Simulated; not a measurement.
# InPt, PBE: a self-consistent calculation at fixed positions

Program: an electronic-structure code (development build), plane waves with its own PAW datasets. The cell is a known structure type with other elements put in, then strained and with its atoms displaced. It was generated, and needn't be a real material.

## Input

Lengths are in Å, energies in eV and positions fractional. Keys for the starting density, mixing and convergence are left out.

```yaml
crystal:
  lattice:
    - [0.047851, 2.340593, 2.427876]
    - [2.391261, 0.003737, 2.471991]
    - [2.442868, 2.436315, -0.047871]
  atoms:
    - { symbol: In, position: [0.4916, 0.50669, 0.504004] }
    - { symbol: Pt, position: [0.00352, 0.994156, 0.005663] }
kpoints:
  mp_grid: { grid: [7, 6, 6], shift: [0.0, 0.0, 0.5] }
magnetization:
  spin_polarized: false
scf:
  occupations: { method: fermi_dirac }
  lower_state_search: "off"
hamiltonian:
  pseudopotentials: { kind: paw }
  xc: pbe
basis:
  ecutwfc: 420
```

## Result

- Free energy: -18118.0859 eV per cell, -9059.0429 eV per atom (its zero depends on the PAW datasets)
- Energy extrapolated to zero smearing: -18118.0783 eV per cell
- Valence electrons: 31
- k-points at the start of the run: 126
- Spin: not polarised

Electrons near each atom are the smooth valence density's integral over a sphere (radii in Å: In 1.40, Pt 1.40). The spheres may overlap, only waves up to 11 Å⁻¹ are summed, and the values aren't ionic charges.

| Atom | Electrons |
|---|---|
| In 1 | 12.62 |
| Pt 2 | 17.83 |

Long-wave Fourier components of the smooth valence density, as its integral over the cell times exp(-iG·r), in electrons:

| h k l | d, Å | Re | Im |
|---|---|---|---|
| 0 0 1 | 2.866 | 3.21 | -0.19 |
| 1 1 1 | 2.793 | 3.11 | -0.11 |
| 0 1 0 | 2.784 | 3.10 | 0.68 |
| 1 0 0 | 2.717 | 3.02 | -0.59 |
| 1 1 0 | 2.473 | 15.0 | 0.20 |
| 0 1 1 | 2.392 | 14.4 | -0.39 |
| 1 0 1 | 2.384 | 14.3 | -0.32 |
| 0 1 -1 | 1.750 | 8.70 | 0.29 |
| 1 1 2 | 1.725 | 8.44 | -0.41 |
| 1 0 -1 | 1.719 | 8.40 | 0.35 |
| 1 2 1 | 1.719 | 8.41 | -0.13 |
| 2 1 1 | 1.685 | 8.06 | -0.06 |
| 1 -1 0 | 1.654 | 7.73 | 0.07 |
| 1 1 -1 | 1.504 | 0.50 | 0.07 |

This state isn't known to be the ground state.
